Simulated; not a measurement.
# O6YbLi6, r2SCAN: a self-consistent calculation at fixed positions

Program: an electronic-structure code (development build), plane waves with its own PAW datasets. The cell is a known structure type with other elements put in, then strained and with its atoms displaced. It was generated, and needn't be a real material.

## Input

Lengths are in Å, energies in eV and positions fractional. Keys for the starting density, mixing and convergence are left out.

```yaml
crystal:
  lattice:
    - [4.100128, 2.31454, 2.475235]
    - [-4.173336, 2.438357, 2.478165]
    - [0.070625, -4.918902, 2.639735]
  atoms:
    - { symbol: O, position: [0.267815, 0.888618, 0.329568] }
    - { symbol: O, position: [0.279139, 0.286858, 0.843834] }
    - { symbol: O, position: [0.858676, 0.294506, 0.259476] }
    - { symbol: O, position: [0.747224, 0.111266, 0.713041] }
    - { symbol: O, position: [0.16526, 0.698142, 0.722475] }
    - { symbol: O, position: [0.676976, 0.719647, 0.136461] }
    - { symbol: Yb, position: [0.97428, 0.991392, 0.997508] }
    - { symbol: Li, position: [0.344248, 0.678954, 0.013661] }
    - { symbol: Li, position: [0.992468, 0.361193, 0.677916] }
    - { symbol: Li, position: [0.662542, 0.991189, 0.371518] }
    - { symbol: Li, position: [0.673156, 0.341456, 0.007624] }
    - { symbol: Li, position: [0.992015, 0.66054, 0.351721] }
    - { symbol: Li, position: [0.330624, 0.006008, 0.66308] }
kpoints:
  mp_grid: { grid: [4, 4, 4], shift: [0.5, 0.0, 0.5] }
magnetization:
  spin_polarized: false
scf:
  occupations: { method: fermi_dirac, width: 0.1124 }
  lower_state_search: standard
hamiltonian:
  pseudopotentials: { kind: paw }
  xc: r2scan
basis:
  ecutwfc: 500
```

## Result

- Free energy: -18454.0450 eV per cell, -1419.5419 eV per atom (its zero depends on the PAW datasets)
- Energy extrapolated to zero smearing: -18453.7872 eV per cell
- Valence electrons: 78
- k-points at the start of the run: 32
- Spin: not polarised

Electrons near each atom are the smooth valence density's integral over a sphere (radii in Å: O 0.95, Yb 1.40, Li 1.40). The spheres may overlap, only waves up to 11 Å⁻¹ are summed, and the values aren't ionic charges.

| Atom | Electrons |
|---|---|
| O 1 | 5.57 |
| O 2 | 5.55 |
| O 3 | 5.62 |
| O 4 | 5.66 |
| O 5 | 5.57 |
| O 6 | 5.63 |
| Yb 7 | 22.07 |
| Li 8 | 4.30 |
| Li 9 | 4.42 |
| Li 10 | 4.06 |
| Li 11 | 4.18 |
| Li 12 | 3.97 |
| Li 13 | 4.51 |

Long-wave Fourier components of the smooth valence density, as its integral over the cell times exp(-iG·r), in electrons:

| h k l | d, Å | Re | Im |
|---|---|---|---|
| 0 0 1 | 5.376 | 21.5 | 1.40 |
| 0 1 0 | 5.202 | 22.9 | 1.43 |
| 1 0 0 | 5.127 | 22.1 | 2.67 |
| 0 1 -1 | 4.245 | 3.96 | -0.46 |
| 1 0 -1 | 4.136 | 3.50 | 3.60 |
| 1 -1 0 | 4.135 | 5.10 | 4.78 |
| 1 0 1 | 3.394 | 21.0 | 5.69 |
| 0 1 1 | 3.379 | 17.8 | 0.30 |
| 1 -1 1 | 3.311 | 23.9 | 3.84 |
| 1 1 0 | 3.306 | 19.7 | 1.63 |
| 1 -1 -1 | 3.245 | 29.0 | 3.58 |
| 1 1 -1 | 3.229 | 28.5 | 2.48 |
| 0 0 2 | 2.688 | -0.12 | 0.90 |
| 0 1 -2 | 2.642 | 8.12 | 1.15 |

This state isn't known to be the ground state.
